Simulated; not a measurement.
# GdPr3P4, PBE: a self-consistent calculation at fixed positions

Program: an electronic-structure code (development build), plane waves with its own PAW datasets. The cell is a crystal's, with a point defect. It was generated, and needn't be a real material.

## Input

Lengths are in Å, energies in eV and positions fractional. Keys for the starting density, mixing and convergence are left out.

```yaml
crystal:
  lattice:
    - [-2.901456, 2.841832, 5.697127]
    - [2.84839, -2.960563, 5.729959]
    - [2.899918, 2.926193, -0.042949]
  atoms:
    - { symbol: Gd, position: [0.982054, 0.99087, 0.971085] }
    - { symbol: Pr, position: [0.033945, 0.475899, 0.531795] }
    - { symbol: Pr, position: [0.479856, 0.970651, 0.522718] }
    - { symbol: Pr, position: [0.502359, 0.51852, 0.979215] }
    - { symbol: P, position: [0.256678, 0.200846, 0.988403] }
    - { symbol: P, position: [0.279941, 0.744479, 0.449462] }
    - { symbol: P, position: [0.758041, 0.259657, 0.449928] }
    - { symbol: P, position: [0.773098, 0.739556, 0.003301] }
kpoints:
  mp_grid: { grid: [3, 3, 5], shift: [0.0, 0.5, 0.5] }
magnetization:
  spin_polarized: false
scf:
  occupations: { method: fermi_dirac }
  lower_state_search: "off"
hamiltonian:
  pseudopotentials: { kind: paw }
  xc: pbe
basis:
  ecutwfc: 420
```

## Result

- Free energy: -33160.9615 eV per cell, -4145.1202 eV per atom (its zero depends on the PAW datasets)
- Energy extrapolated to zero smearing: -33159.9351 eV per cell
- Valence electrons: 77
- k-points at the start of the run: 23
- Spin: not polarised

Electrons near each atom are the smooth valence density's integral over a sphere (radii in Å: Gd 1.40, Pr 1.40, P 1.39). The spheres may overlap, only waves up to 11 Å⁻¹ are summed, and the values aren't ionic charges.

| Atom | Electrons |
|---|---|
| Gd 1 | 15.88 |
| Pr 2 | 10.41 |
| Pr 3 | 10.57 |
| Pr 4 | 10.46 |
| P 5 | 4.63 |
| P 6 | 4.80 |
| P 7 | 4.50 |
| P 8 | 4.60 |

Long-wave Fourier components of the smooth valence density, as its integral over the cell times exp(-iG·r), in electrons:

| h k l | d, Å | Re | Im |
|---|---|---|---|
| 0 1 0 | 6.670 | 5.71 | 2.68 |
| 1 0 0 | 6.620 | 4.68 | -1.61 |
| 1 1 0 | 5.713 | 5.38 | -3.02 |
| 0 0 1 | 4.119 | 5.35 | 4.37 |
| 1 -1 0 | 4.084 | 5.41 | 3.78 |
| 0 1 -1 | 3.535 | 5.71 | 0.31 |
| 1 0 -1 | 3.505 | 5.25 | 1.94 |
| 1 0 1 | 3.490 | 6.03 | 5.35 |
| 0 1 1 | 3.474 | 5.78 | 2.35 |
| 1 2 0 | 3.462 | 4.23 | 1.35 |
| 2 1 0 | 3.441 | 2.72 | 9.03 |
| 1 1 -1 | 3.375 | 21.3 | 3.74 |
| 0 2 0 | 3.335 | 21.0 | 2.55 |
| 2 0 0 | 3.310 | 20.7 | 3.29 |

This state isn't known to be the ground state.
